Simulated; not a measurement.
# O4F8, BLYP: a self-consistent calculation at fixed positions

Program: an electronic-structure code (development build), plane waves with its own PAW datasets. The cell is a known structure type with other elements put in, at an estimated volume, with no exact symmetry. It was generated, and needn't be a real material.

## Input

Lengths are in Å, energies in eV and positions fractional. Keys for the starting density, mixing and convergence are left out.

```yaml
crystal:
  lattice:
    - [-0.06521443, 5.47176231, 0.11875588]
    - [5.28266903, -0.06521443, -0.01225417]
    - [2.61764256, 2.61687162, -3.70834743]
  atoms:
    - { symbol: O, position: [0.350796, 0.110045, 0.794414] }
    - { symbol: O, position: [0.102079, 0.365786, 0.274243] }
    - { symbol: O, position: [0.653226, 0.887407, 0.209446] }
    - { symbol: O, position: [0.899393, 0.658516, 0.697267] }
    - { symbol: F, position: [0.601259, 0.207029, 0.609977] }
    - { symbol: F, position: [0.225874, 0.282509, 0.120731] }
    - { symbol: F, position: [0.296926, 0.206738, 0.582116] }
    - { symbol: F, position: [0.207029, 0.578253, 0.085045] }
    - { symbol: F, position: [0.3797, 0.809739, 0.387302] }
    - { symbol: F, position: [0.820954, 0.353298, 0.890126] }
    - { symbol: F, position: [0.709932, 0.795154, 0.413847] }
    - { symbol: F, position: [0.798625, 0.703872, 0.880122] }
kpoints:
  mp_grid: { grid: [4, 4, 5], shift: [0.5, 0.5, 0.0] }
magnetization:
  spin_polarized: false
scf:
  occupations: { method: fermi_dirac }
  lower_state_search: "off"
hamiltonian:
  pseudopotentials: { kind: paw }
  xc: blyp
basis:
  ecutwfc: 420
```

## Result

- Free energy: -8695.4135 eV per cell, -724.6178 eV per atom (its zero depends on the PAW datasets)
- Energy extrapolated to zero smearing: -8695.4135 eV per cell
- Valence electrons: 80
- k-points at the start of the run: 40
- Spin: not polarised

Electrons near each atom are the smooth valence density's integral over a sphere (radii in Å: O 0.95, F 0.96). The spheres may overlap, only waves up to 11 Å⁻¹ are summed, and the values aren't ionic charges.

| Atom | Electrons |
|---|---|
| O 1 | 7.31 |
| O 2 | 9.03 |
| O 3 | 6.98 |
| O 4 | 7.57 |
| F 5 | 7.45 |
| F 6 | 7.87 |
| F 7 | 7.37 |
| F 8 | 8.48 |
| F 9 | 7.09 |
| F 10 | 6.95 |
| F 11 | 7.41 |
| F 12 | 7.96 |

Long-wave Fourier components of the smooth valence density, as its integral over the cell times exp(-iG·r), in electrons:

| h k l | d, Å | Re | Im |
|---|---|---|---|
| 1 0 0 | 4.518 | -3.28 | -1.11 |
| 1 0 1 | 4.330 | 0.15 | -0.21 |
| 0 1 1 | 4.330 | -3.51 | -1.66 |
| 0 1 0 | 4.314 | -3.12 | -1.93 |
| 1 -1 0 | 3.845 | 1.11 | 0.53 |
| 0 0 1 | 3.759 | -0.75 | 0.28 |
| 1 1 1 | 3.753 | 0.37 | 1.96 |
| 1 -1 -1 | 2.735 | -27.4 | 4.22 |
| 2 0 1 | 2.733 | -25.2 | 2.60 |
| 1 1 0 | 2.694 | -27.4 | 1.55 |
| 1 -1 1 | 2.643 | 24.7 | 1.92 |
| 0 2 1 | 2.641 | 27.7 | -3.71 |
| 1 1 2 | 2.620 | 28.1 | 3.69 |
| 2 -1 0 | 2.360 | 7.01 | 0.67 |

This state isn't known to be the ground state.
